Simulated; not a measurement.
# F6CoSn, a composed functional: a self-consistent calculation at fixed positions

Program: an electronic-structure code (development build), plane waves with its own PAW datasets. The cell is strained, with displaced atoms. It was generated, and needn't be a real material.

## Input

Lengths are in Å, energies in eV and positions fractional. Keys for the starting density, mixing and convergence are left out.

```yaml
crystal:
  lattice:
    - [5.144656, -0.000824, 0.000491]
    - [-2.573042, 4.465577, -0.002597]
    - [0.000913, -2.979194, 4.593186]
  atoms:
    - { symbol: F, position: [0.380674, 0.165807, 0.245999] }
    - { symbol: F, position: [0.98209, 0.451057, 0.246899] }
    - { symbol: F, position: [0.82826, 0.847027, 0.252721] }
    - { symbol: F, position: [0.570658, 0.822169, 0.780047] }
    - { symbol: F, position: [0.957601, 0.572353, 0.73776] }
    - { symbol: F, position: [0.19768, 0.204802, 0.765583] }
    - { symbol: Co, position: [0.505734, 0.986183, 0.509853] }
    - { symbol: Sn, position: [0.984095, 0.995371, 0.986809] }
kpoints:
  mp_grid: { grid: [3, 3, 2], shift: [0, 0, 0] }
magnetization:
  spin_polarized: false
scf:
  occupations: { method: fermi_dirac, width: 0.0361 }
hamiltonian:
  pseudopotentials: { kind: paw }
  xc: { preset: r2scan0, exx: 0.279 }
basis:
  ecutwfc: 500
```

## Result

The hybrid ran on the mesh above. Its free energy and density were then corrected to a 4×5×4 mesh, by adding the change that an r2SCAN run showed between the two meshes.

- Free energy: -16020.6837 eV per cell, -2002.5855 eV per atom (its zero depends on the PAW datasets)
- Valence electrons: 73
- k-points at the start of the run: 10
- Spin: not polarised

Electrons near each atom are the smooth valence density's integral over a sphere (radii in Å: F 0.96, Co 1.39, Sn 1.40). The spheres may overlap, only waves up to 11 Å⁻¹ are summed, and the values aren't ionic charges.

| Atom | Electrons |
|---|---|
| F 1 | 6.76 |
| F 2 | 6.71 |
| F 3 | 6.77 |
| F 4 | 6.79 |
| F 5 | 6.80 |
| F 6 | 6.75 |
| Co 7 | 15.47 |
| Sn 8 | 12.93 |

Long-wave Fourier components of the smooth valence density, as the integral over the cell of the density times exp(-iG·r), in electrons:

| h k l | d, Å | Re | Im |
|---|---|---|---|
| 0 0 1 | 4.592 | -2.48 | 1.50 |
| 0 1 -1 | 4.249 | 1.55 | -0.66 |
| 1 -1 0 | 4.241 | -1.05 | 0.64 |
| 1 0 0 | 4.240 | 3.00 | 1.84 |
| 0 1 0 | 3.745 | 22.2 | 1.60 |
| 1 -1 1 | 3.744 | 16.8 | 0.30 |
| 1 0 -1 | 3.743 | 17.9 | 2.18 |
| 0 1 -2 | 2.728 | 20.1 | -0.45 |
| 1 0 1 | 2.725 | 20.8 | -1.88 |
| 1 -1 -1 | 2.724 | 25.1 | 0.30 |
| 1 -2 1 | 2.577 | -0.37 | -6.73 |
| 1 1 -1 | 2.576 | 8.63 | 1.84 |
| 2 -1 0 | 2.572 | 7.86 | -6.09 |
| 1 -1 2 | 2.344 | -8.93 | 7.52 |

This state isn't known to be the ground state. Spin polarisation was switched off, and a magnetic state may lie much lower.
